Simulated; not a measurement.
# Cu4Ca2S4, PBE: a self-consistent calculation at fixed positions

Program: an electronic-structure code (development build), plane waves with its own PAW datasets. The cell is strained, with displaced atoms. It was generated, and needn't be a real material.

## Input

Lengths are in Å, energies in eV and positions fractional. Keys for the starting density, mixing and convergence are left out.

```yaml
crystal:
  lattice:
    - [6.053712, 3.298108, 0.00507]
    - [-1.968991, 3.213389, 0.079498]
    - [-0.061611, 0.116406, 6.507745]
  atoms:
    - { symbol: Cu, position: [0.157489, 0.553414, 0.377339] }
    - { symbol: Cu, position: [0.69288, 0.039256, 0.395542] }
    - { symbol: Cu, position: [0.334159, 0.042299, 0.628991] }
    - { symbol: Cu, position: [0.844884, 0.462136, 0.633411] }
    - { symbol: Ca, position: [0.962008, 0.005532, 0.00014] }
    - { symbol: Ca, position: [0.497023, 0.458256, 0.997346] }
    - { symbol: S, position: [0.174896, 0.487269, 0.748079] }
    - { symbol: S, position: [0.670778, 0.992401, 0.735311] }
    - { symbol: S, position: [0.366364, 0.982288, 0.244163] }
    - { symbol: S, position: [0.832518, 0.518861, 0.282667] }
kpoints:
  mp_grid: { grid: [3, 5, 3], shift: [0.5, 0.5, 0.5] }
magnetization:
  spin_polarized: false
scf:
  occupations: { method: fermi_dirac, width: 0.1081 }
  lower_state_search: "off"
hamiltonian:
  pseudopotentials: { kind: paw }
  xc: pbe
basis:
  ecutwfc: 420
```

## Result

- Free energy: -33750.9077 eV per cell, -3375.0908 eV per atom (its zero depends on the PAW datasets)
- Energy extrapolated to zero smearing: -33750.9076 eV per cell
- Valence electrons: 120
- k-points at the start of the run: 23
- Spin: not polarised

Electrons near each atom are the smooth valence density's integral over a sphere (radii in Å: Cu 1.40, Ca 1.40, S 1.32). The spheres may overlap, only waves up to 11 Å⁻¹ are summed, and the values aren't ionic charges.

| Atom | Electrons |
|---|---|
| Cu 1 | 18.65 |
| Cu 2 | 19.04 |
| Cu 3 | 18.66 |
| Cu 4 | 18.93 |
| Ca 5 | 8.56 |
| Ca 6 | 8.64 |
| S 7 | 5.54 |
| S 8 | 5.67 |
| S 9 | 5.50 |
| S 10 | 5.69 |

Long-wave Fourier components of the smooth valence density, as its integral over the cell times exp(-iG·r), in electrons:

| h k l | d, Å | Re | Im |
|---|---|---|---|
| 1 0 0 | 6.885 | 3.28 | 3.57 |
| 0 0 1 | 6.503 | -35.4 | 3.06 |
| 1 0 1 | 4.735 | -2.55 | -2.62 |
| 1 0 -1 | 4.721 | -3.55 | 0.11 |
| 0 1 0 | 3.761 | 0.54 | -7.85 |
| 2 0 0 | 3.442 | -24.8 | 7.32 |
| 1 -1 0 | 3.374 | -30.4 | -2.24 |
| 0 1 1 | 3.316 | 6.74 | 3.14 |
| 0 0 2 | 3.252 | 2.11 | 0.16 |
| 1 1 0 | 3.232 | -16.3 | 8.05 |
| 0 1 -1 | 3.199 | -8.44 | 2.13 |
| 2 0 1 | 3.046 | 7.48 | 2.30 |
| 1 -1 -1 | 3.039 | 14.1 | -2.55 |
| 2 0 -1 | 3.039 | 57.7 | 1.93 |

This state isn't known to be the ground state.
